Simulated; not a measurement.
# OHMn2, PBE: a self-consistent calculation at fixed positions

Program: an electronic-structure code (development build), plane waves with its own PAW datasets. The system is an isolated atom, molecule or cluster in a periodic box.

## Input

Lengths are in Å, energies in eV and positions fractional. Keys for the starting density, mixing and convergence are left out.

```yaml
crystal:
  lattice:
    - [14.571016, 0.0, 0.0]
    - [0.0, 14.317743, 0.0]
    - [0.0, 0.0, 12.472074]
  atoms:
    - { symbol: O, position: [0.539751184, 0.451485935, 0.522660888] }
    - { symbol: H, position: [0.573604106, 0.407949798, 0.468319904] }
    - { symbol: Mn, position: [0.40085882, 0.485022254, 0.500612678], spin: 4.5 }
    - { symbol: Mn, position: [0.59914118, 0.592050202, 0.531680096], spin: 4.5 }
kpoints:
  mp_grid: { grid: [1, 1, 1], shift: [0.0, 0.0, 0.0] }
magnetization:
  spin_polarized: true
scf:
  occupations: { method: gaussian, width: 0.1442 }
hamiltonian:
  pseudopotentials: { kind: paw }
  xc: pbe
basis:
  ecutwfc: 420
```

## Result

- Free energy: -8374.9204 eV per cell, -2093.7301 eV per atom (its zero depends on the PAW datasets)
- Energy extrapolated to zero smearing: -8374.9204 eV per cell
- Valence electrons: 37
- k-points at the start of the run: 1
- Spin: collinear
- Total spin moment of the cell: about 11.0 μB

Electrons near each atom are the smooth valence density's integral over a sphere (radii in Å: O 0.95, H 0.66, Mn 1.40). The spheres may overlap, only waves up to 11 Å⁻¹ are summed, and the values aren't ionic charges. The spin moments are the program's own, from other spheres that don't overlap.

| Atom | Electrons | Spin moment, μB |
|---|---|---|
| O 1 | 5.72 | 0.07 |
| H 2 | 0.87 | 0.00 |
| Mn 3 | 13.70 | 4.08 |
| Mn 4 | 13.65 | 4.18 |

Long-wave Fourier components of the smooth valence density, as its integral over the cell times exp(-iG·r), in electrons:

| h k l | d, Å | Re | Im |
|---|---|---|---|
| 1 0 0 | 14.571 | -30.4 | 1.85 |
| 0 1 0 | 14.318 | -33.3 | 4.39 |
| 0 0 1 | 12.472 | -35.6 | 3.66 |
| 1 1 0 | 10.213 | 22.8 | -3.51 |
| 1 -1 0 | 10.213 | 32.2 | 2.79 |
| 1 0 1 | 9.475 | 27.6 | -4.67 |
| 1 0 -1 | 9.475 | 31.1 | 1.42 |
| 0 1 1 | 9.404 | 30.8 | -7.23 |
| 0 1 -1 | 9.404 | 33.5 | -1.03 |
| 1 1 1 | 7.902 | -19.6 | 4.92 |
| 1 1 -1 | 7.902 | -24.6 | 1.42 |
| 1 -1 1 | 7.902 | -30.6 | 0.68 |
| 1 -1 -1 | 7.902 | -31.5 | -6.19 |
| 2 0 0 | 7.285 | 14.4 | -3.44 |

This state isn't known to be the ground state.
